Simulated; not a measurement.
# Zn2La2Te2, r2SCAN: a self-consistent calculation at fixed positions

Program: an electronic-structure code (development build), plane waves with its own PAW datasets. The cell is a known structure type with other elements put in, at an estimated volume. It was generated, and needn't be a real material.

## Input

Lengths are in Å, energies in eV and positions fractional. Keys for the starting density, mixing and convergence are left out.

```yaml
crystal:
  lattice:
    - [4.164393, 0.0, 0.0]
    - [0.0, 4.164393, 0.0]
    - [0.0, 0.0, 8.811199]
  atoms:
    - { symbol: Zn, position: [0.0, 0.0, 0.0] }
    - { symbol: Zn, position: [0.5, 0.5, 0.0] }
    - { symbol: La, position: [0.0, 0.5, 0.28294] }
    - { symbol: La, position: [0.5, 0.0, 0.71706] }
    - { symbol: Te, position: [0.0, 0.5, 0.6271] }
    - { symbol: Te, position: [0.5, 0.0, 0.3729] }
kpoints:
  mp_grid: { grid: [4, 4, 2], shift: [0.5, 0.5, 0.0] }
magnetization:
  spin_polarized: false
scf:
  occupations: { method: gaussian, width: 0.1365 }
  lower_state_search: "off"
hamiltonian:
  pseudopotentials: { kind: paw }
  xc: r2scan
basis:
  ecutwfc: 500
```

## Result

- Free energy: -33174.9726 eV per cell, -5529.1621 eV per atom (its zero depends on the PAW datasets)
- Energy extrapolated to zero smearing: -33174.9490 eV per cell
- Valence electrons: 78
- k-points at the start of the run: 6
- Spin: not polarised

Electrons near each atom are the smooth valence density's integral over a sphere (radii in Å: Zn 1.40, La 1.40, Te 1.40). The spheres may overlap, only waves up to 11 Å⁻¹ are summed, and the values aren't ionic charges.

| Atom | Electrons |
|---|---|
| Zn 1 | 11.09 |
| Zn 2 | 11.09 |
| La 3 | 8.33 |
| La 4 | 8.33 |
| Te 5 | 14.38 |
| Te 6 | 14.38 |

Long-wave Fourier components of the smooth valence density, as its integral over the cell times exp(-iG·r), in electrons:

| h k l | d, Å | Re | Im |
|---|---|---|---|
| 0 0 1 | 8.811 | -1.90 | 0.00 |
| 0 0 2 | 4.406 | 7.36 | 0.00 |
| 0 1 1 | 3.765 | 0.00 | -5.30 |
| 0 1 -1 | 3.765 | 0.00 | 5.30 |
| 1 0 1 | 3.765 | 0.00 | 5.30 |
| 1 0 -1 | 3.765 | 0.00 | -5.30 |
| 0 1 2 | 3.026 | 0.00 | 15.7 |
| 0 1 -2 | 3.026 | 0.00 | -15.7 |
| 1 0 2 | 3.026 | 0.00 | -15.7 |
| 1 0 -2 | 3.026 | 0.00 | 15.7 |
| 1 1 0 | 2.945 | -9.65 | 0.00 |
| 1 -1 0 | 2.945 | -9.65 | 0.00 |
| 0 0 3 | 2.937 | 35.0 | 0.00 |
| 1 1 1 | 2.793 | 29.9 | 0.00 |

This state isn't known to be the ground state.
